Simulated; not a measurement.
# B12O2, PBE: a self-consistent calculation at fixed positions

Program: an electronic-structure code (development build), plane waves with its own PAW datasets. The cell is strained, with displaced atoms. It was generated, and needn't be a real material.

## Input

Lengths are in Å, energies in eV and positions fractional. Keys for the starting density, mixing and convergence are left out.

```yaml
crystal:
  lattice:
    - [2.741785, 1.583749, 4.186242]
    - [-2.744082, 1.585132, 4.187225]
    - [5.0e-05, -3.170798, 4.18746]
  atoms:
    - { symbol: B, position: [0.810316, 0.322449, 0.787199] }
    - { symbol: B, position: [0.806492, 0.809548, 0.303513] }
    - { symbol: B, position: [0.332777, 0.814423, 0.788889] }
    - { symbol: B, position: [0.19862, 0.670915, 0.204386] }
    - { symbol: B, position: [0.677109, 0.204155, 0.203058] }
    - { symbol: B, position: [0.206279, 0.198648, 0.681666] }
    - { symbol: B, position: [0.006168, 0.648412, 0.996611] }
    - { symbol: B, position: [0.980375, 0.998702, 0.652117] }
    - { symbol: B, position: [0.661398, 0.985664, 0.986737] }
    - { symbol: B, position: [0.995939, 0.332712, 0.012866] }
    - { symbol: B, position: [0.348706, 0.996753, 0.01145] }
    - { symbol: B, position: [0.991381, 0.993701, 0.352078] }
    - { symbol: O, position: [0.384379, 0.37352, 0.371135] }
    - { symbol: O, position: [0.622275, 0.635461, 0.611641] }
kpoints:
  mp_grid: { grid: [4, 4, 4], shift: [0.0, 0.0, 0.0] }
magnetization:
  spin_polarized: false
scf:
  occupations: { method: fermi_dirac }
  lower_state_search: "off"
hamiltonian:
  pseudopotentials: { kind: paw }
  xc: pbe
basis:
  ecutwfc: 420
```

## Result

- Free energy: -3009.2191 eV per cell, -214.9442 eV per atom (its zero depends on the PAW datasets)
- Energy extrapolated to zero smearing: -3009.2191 eV per cell
- Valence electrons: 48
- k-points at the start of the run: 36
- Spin: not polarised

Electrons near each atom are the smooth valence density's integral over a sphere (radii in Å: B 1.15, O 0.95). The spheres may overlap, only waves up to 11 Å⁻¹ are summed, and the values aren't ionic charges.

| Atom | Electrons |
|---|---|
| B 1 | 3.51 |
| B 2 | 3.76 |
| B 3 | 3.69 |
| B 4 | 3.70 |
| B 5 | 3.84 |
| B 6 | 3.65 |
| B 7 | 3.38 |
| B 8 | 3.44 |
| B 9 | 3.49 |
| B 10 | 3.47 |
| B 11 | 3.46 |
| B 12 | 3.57 |
| O 13 | 5.96 |
| O 14 | 5.90 |

Long-wave Fourier components of the smooth valence density, as its integral over the cell times exp(-iG·r), in electrons:

| h k l | d, Å | Re | Im |
|---|---|---|---|
| 0 0 1 | 4.448 | -0.80 | -0.49 |
| 0 1 0 | 4.446 | 0.17 | 0.26 |
| 1 0 0 | 4.443 | -0.60 | 0.57 |
| 1 1 1 | 4.187 | 9.77 | -0.55 |
| 1 1 0 | 3.791 | 1.66 | 0.20 |
| 0 1 1 | 3.790 | 1.73 | 0.39 |
| 1 0 1 | 3.790 | 2.29 | -0.25 |
| 0 1 -1 | 2.745 | 5.48 | -0.75 |
| 1 0 -1 | 2.744 | 5.61 | -0.43 |
| 1 -1 0 | 2.743 | 5.56 | 0.48 |
| 1 1 2 | 2.621 | -11.9 | -0.58 |
| 1 2 1 | 2.620 | -12.0 | -0.14 |
| 2 1 1 | 2.619 | -11.6 | -0.18 |
| 1 1 -1 | 2.336 | -10.3 | 0.51 |

This state isn't known to be the ground state.
